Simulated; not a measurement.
# Pd2Si2Th, PBE: a self-consistent calculation at fixed positions

Program: an electronic-structure code (development build), plane waves with its own PAW datasets. The cell is a known structure type with other elements put in, then strained and with its atoms displaced. It was generated, and needn't be a real material.

## Input

Lengths are in Å, energies in eV and positions fractional. Keys for the starting density, mixing and convergence are left out.

```yaml
crystal:
  lattice:
    - [0.053978, 4.065198, 0.003194]
    - [4.17019, 0.053978, -0.006856]
    - [2.120342, 2.055741, -5.107893]
  atoms:
    - { symbol: Pd, position: [0.737753, 0.279217, 0.490048] }
    - { symbol: Pd, position: [0.199387, 0.722432, 0.551558] }
    - { symbol: Si, position: [0.314235, 0.375424, 0.273122] }
    - { symbol: Si, position: [0.637446, 0.578124, 0.778749] }
    - { symbol: Th, position: [0.041807, 0.038781, 0.981586] }
kpoints:
  mp_grid: { grid: [5, 5, 4], shift: [0.5, 0.5, 0.0] }
magnetization:
  spin_polarized: false
scf:
  occupations: { method: gaussian, width: 0.0817 }
  lower_state_search: "off"
hamiltonian:
  pseudopotentials: { kind: paw }
  xc: pbe
basis:
  ecutwfc: 420
```

## Result

- Free energy: -28454.3886 eV per cell, -5690.8777 eV per atom (its zero depends on the PAW datasets)
- Energy extrapolated to zero smearing: -28454.3830 eV per cell
- Valence electrons: 56
- k-points at the start of the run: 51
- Spin: not polarised

Electrons near each atom are the smooth valence density's integral over a sphere (radii in Å: Pd 1.40, Si 1.40, Th 1.40). The spheres may overlap, only waves up to 11 Å⁻¹ are summed, and the values aren't ionic charges.

| Atom | Electrons |
|---|---|
| Pd 1 | 17.72 |
| Pd 2 | 17.74 |
| Si 3 | 3.84 |
| Si 4 | 3.99 |
| Th 5 | 8.58 |

Long-wave Fourier components of the smooth valence density, as its integral over the cell times exp(-iG·r), in electrons:

| h k l | d, Å | Re | Im |
|---|---|---|---|
| 0 0 1 | 5.106 | -21.9 | 4.83 |
| 0 1 1 | 3.864 | 3.06 | -0.69 |
| 0 1 0 | 3.855 | -2.27 | -1.86 |
| 1 0 0 | 3.778 | 6.77 | -1.13 |
| 1 0 1 | 3.774 | 4.39 | -0.69 |
| 1 1 1 | 2.949 | -17.5 | -2.50 |
| 1 -1 0 | 2.873 | -16.9 | -4.61 |
| 0 1 2 | 2.641 | 8.07 | -1.38 |
| 0 1 -1 | 2.632 | 10.8 | 0.20 |
| 1 0 -1 | 2.612 | -2.49 | -2.75 |
| 1 0 2 | 2.607 | -2.11 | 0.14 |
| 1 1 2 | 2.555 | 22.6 | -2.05 |
| 0 0 2 | 2.553 | 19.2 | -3.80 |
| 1 1 0 | 2.553 | 20.9 | 2.43 |

This state isn't known to be the ground state.
